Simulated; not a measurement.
# B2Fe2O6, PBE: a self-consistent calculation at fixed positions

Program: an electronic-structure code (development build), plane waves with its own PAW datasets. The cell is strained, with displaced atoms. It was generated, and needn't be a real material.

## Input

Lengths are in Å, energies in eV and positions fractional. Keys for the starting density, mixing and convergence are left out.

```yaml
crystal:
  lattice:
    - [2.29654, 3.99889, 0.025753]
    - [-2.447842, 4.086244, 0.03832]
    - [0.03731, -2.656413, 4.781253]
  symmetry: { detect: false, time_reversal: true }
  atoms:
    - { symbol: B, position: [0.234157, 0.247322, 0.742187] }
    - { symbol: B, position: [0.720188, 0.758161, 0.224771] }
    - { symbol: Fe, position: [0.973201, 0.005979, 0.998793], spin: 4.0 }
    - { symbol: Fe, position: [0.476923, 0.509978, 0.476514], spin: 4.0 }
    - { symbol: O, position: [0.534842, 0.949196, 0.725872] }
    - { symbol: O, position: [0.245043, 0.5739, 0.757828] }
    - { symbol: O, position: [0.934769, 0.238879, 0.739758] }
    - { symbol: O, position: [0.433143, 0.0342, 0.232911] }
    - { symbol: O, position: [0.742788, 0.449891, 0.239967] }
    - { symbol: O, position: [0.056742, 0.719345, 0.245645] }
kpoints:
  mp_grid: { grid: [5, 5, 4], shift: [0.5, 0.5, 0.0] }
magnetization:
  spin_polarized: true
  magnetic_field: 124.07
scf:
  occupations: { method: fermi_dirac }
  lower_state_search: standard
hamiltonian:
  pseudopotentials: { kind: paw }
  xc: pbe
basis:
  ecutwfc: 420
```

## Result

- Free energy: -12679.5056 eV per cell, -1267.9506 eV per atom (its zero depends on the PAW datasets)
- Energy extrapolated to zero smearing: -12679.4985 eV per cell
- Valence electrons: 74
- k-points at the start of the run: 51
- Spin: collinear
- Total spin moment of the cell: about 0.0 μB

Electrons near each atom are the smooth valence density's integral over a sphere (radii in Å: B 1.15, Fe 1.40, O 0.95). The spheres may overlap, only waves up to 11 Å⁻¹ are summed, and the values aren't ionic charges. The spin moments are the program's own, from other spheres that don't overlap.

| Atom | Electrons | Spin moment, μB |
|---|---|---|
| B 1 | 4.47 | 0.00 |
| B 2 | 4.96 | 0.00 |
| Fe 3 | 15.68 | 3.64 |
| Fe 4 | 15.76 | -3.53 |
| O 5 | 5.83 | 0.01 |
| O 6 | 5.74 | 0.01 |
| O 7 | 5.84 | 0.02 |
| O 8 | 5.90 | 0.01 |
| O 9 | 5.83 | 0.00 |
| O 10 | 5.86 | -0.04 |

Long-wave Fourier components of the smooth valence density, as its integral over the cell times exp(-iG·r), in electrons:

| h k l | d, Å | Re | Im |
|---|---|---|---|
| 0 0 1 | 4.802 | 0.52 | -1.86 |
| 0 1 0 | 4.008 | -0.07 | 1.48 |
| 1 0 0 | 3.880 | -0.43 | -0.46 |
| 1 1 -1 | 3.874 | 0.49 | 0.84 |
| 0 1 -1 | 3.582 | 17.0 | -4.03 |
| 1 1 0 | 3.548 | 18.4 | 1.06 |
| 1 0 -1 | 3.508 | 18.1 | 1.27 |
| 0 1 1 | 2.739 | 25.4 | 2.02 |
| 1 0 1 | 2.689 | 24.8 | 4.93 |
| 1 1 -2 | 2.667 | 26.0 | -2.02 |
| 0 0 2 | 2.401 | -4.76 | -0.06 |
| 1 2 -1 | 2.380 | 12.0 | -0.29 |
| 1 -1 0 | 2.371 | 8.08 | 3.90 |
| 1 1 1 | 2.364 | 0.06 | 0.67 |

This state isn't known to be the ground state.
